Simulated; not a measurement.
# Ni2Ti4O8, PBE +U: a self-consistent calculation at fixed positions

Program: an electronic-structure code (development build), plane waves with its own PAW datasets. The cell is a known structure type with other elements put in, at an estimated volume. It was generated, and needn't be a real material.

## Input

Lengths are in Å, energies in eV and positions fractional. Keys for the starting density, mixing and convergence are left out.

```yaml
crystal:
  lattice:
    - [0.0, 4.10689083, 4.10689083]
    - [4.10689083, 0.0, 4.10689083]
    - [4.10689083, 4.10689083, 0.0]
  atoms:
    - { symbol: Ni, position: [0.125, 0.125, 0.125], spin: 1.4 }
    - { symbol: Ni, position: [0.875, 0.875, 0.875], spin: 1.4 }
    - { symbol: Ti, position: [0.5, 0.5, 0.5], spin: 0.7 }
    - { symbol: Ti, position: [0.0, 0.5, 0.5], spin: 0.7 }
    - { symbol: Ti, position: [0.5, 0.5, 0.0], spin: 0.7 }
    - { symbol: Ti, position: [0.5, 0.0, 0.5], spin: 0.7 }
    - { symbol: O, position: [0.2615, 0.2615, 0.2615], spin: 0.0 }
    - { symbol: O, position: [0.2845, 0.7385, 0.7385], spin: 0.0 }
    - { symbol: O, position: [0.2615, 0.2615, 0.7155], spin: 0.0 }
    - { symbol: O, position: [0.7385, 0.2845, 0.7385], spin: 0.0 }
    - { symbol: O, position: [0.7155, 0.2615, 0.2615], spin: 0.0 }
    - { symbol: O, position: [0.7385, 0.7385, 0.7385], spin: 0.0 }
    - { symbol: O, position: [0.2615, 0.7155, 0.2615], spin: 0.0 }
    - { symbol: O, position: [0.7385, 0.7385, 0.2845], spin: 0.0 }
  symmetry: { detect: false, time_reversal: true }
kpoints:
  mp_grid: { grid: [4, 4, 4], shift: [0.0, 0.0, 0.0] }
magnetization:
  spin_polarized: true
scf:
  occupations: { method: fermi_dirac, width: 0.0857 }
hamiltonian:
  pseudopotentials: { kind: paw }
  xc: pbe
  hubbard:
    projectors: all-electron-ortho-atomic
    sites:
      - { species: Ni, l: d, u: 4.5, j: 0.76 }
      - { species: Ti, l: d, u: 4.47, j: 0.41 }
basis:
  ecutwfc: 420
```

## Result

- Free energy: -26213.3120 eV per cell, -1872.3794 eV per atom (its zero depends on the PAW datasets)
- Energy extrapolated to zero smearing: -26213.3099 eV per cell
- Valence electrons: 132
- k-points at the start of the run: 36
- Spin: collinear
- Total spin moment of the cell: about 0.0 μB

Electrons near each atom are the smooth valence density's integral over a sphere (radii in Å: Ni 1.38, Ti 1.40, O 0.95). The spheres may overlap, only waves up to 11 Å⁻¹ are summed, and the values aren't ionic charges. The spin moments are the program's own, from other spheres that don't overlap.

| Atom | Electrons | Spin moment, μB |
|---|---|---|
| Ni 1 | 17.85 | 1.49 |
| Ni 2 | 17.85 | 1.49 |
| Ti 3 | 12.19 | -0.60 |
| Ti 4 | 12.18 | -0.61 |
| Ti 5 | 12.18 | -0.61 |
| Ti 6 | 12.19 | -0.63 |
| O 7 | 5.89 | 0.02 |
| O 8 | 5.88 | 0.04 |
| O 9 | 5.88 | 0.04 |
| O 10 | 5.89 | 0.04 |
| O 11 | 5.88 | 0.04 |
| O 12 | 5.89 | 0.02 |
| O 13 | 5.89 | 0.04 |
| O 14 | 5.88 | 0.04 |

Long-wave Fourier components of the smooth valence density, as its integral over the cell times exp(-iG·r), in electrons:

| h k l | d, Å | Re | Im |
|---|---|---|---|
| 0 0 1 | 4.742 | -1.28 | 0.00 |
| 0 1 0 | 4.742 | -1.32 | 0.00 |
| 1 0 0 | 4.742 | -1.28 | 0.00 |
| 1 1 1 | 4.742 | 1.44 | 0.00 |
| 0 1 1 | 4.107 | 0.07 | 0.00 |
| 1 0 1 | 4.107 | 0.15 | 0.00 |
| 1 1 0 | 4.107 | 0.07 | 0.00 |
| 0 1 -1 | 2.904 | 27.3 | 0.00 |
| 1 0 -1 | 2.904 | 27.3 | 0.00 |
| 1 1 2 | 2.904 | -27.3 | 0.00 |
| 1 2 1 | 2.904 | -27.3 | 0.00 |
| 1 -1 0 | 2.904 | 27.3 | 0.00 |
| 2 1 1 | 2.904 | -27.3 | 0.00 |
| 0 1 2 | 2.477 | -28.3 | 0.00 |

This state isn't known to be the ground state.
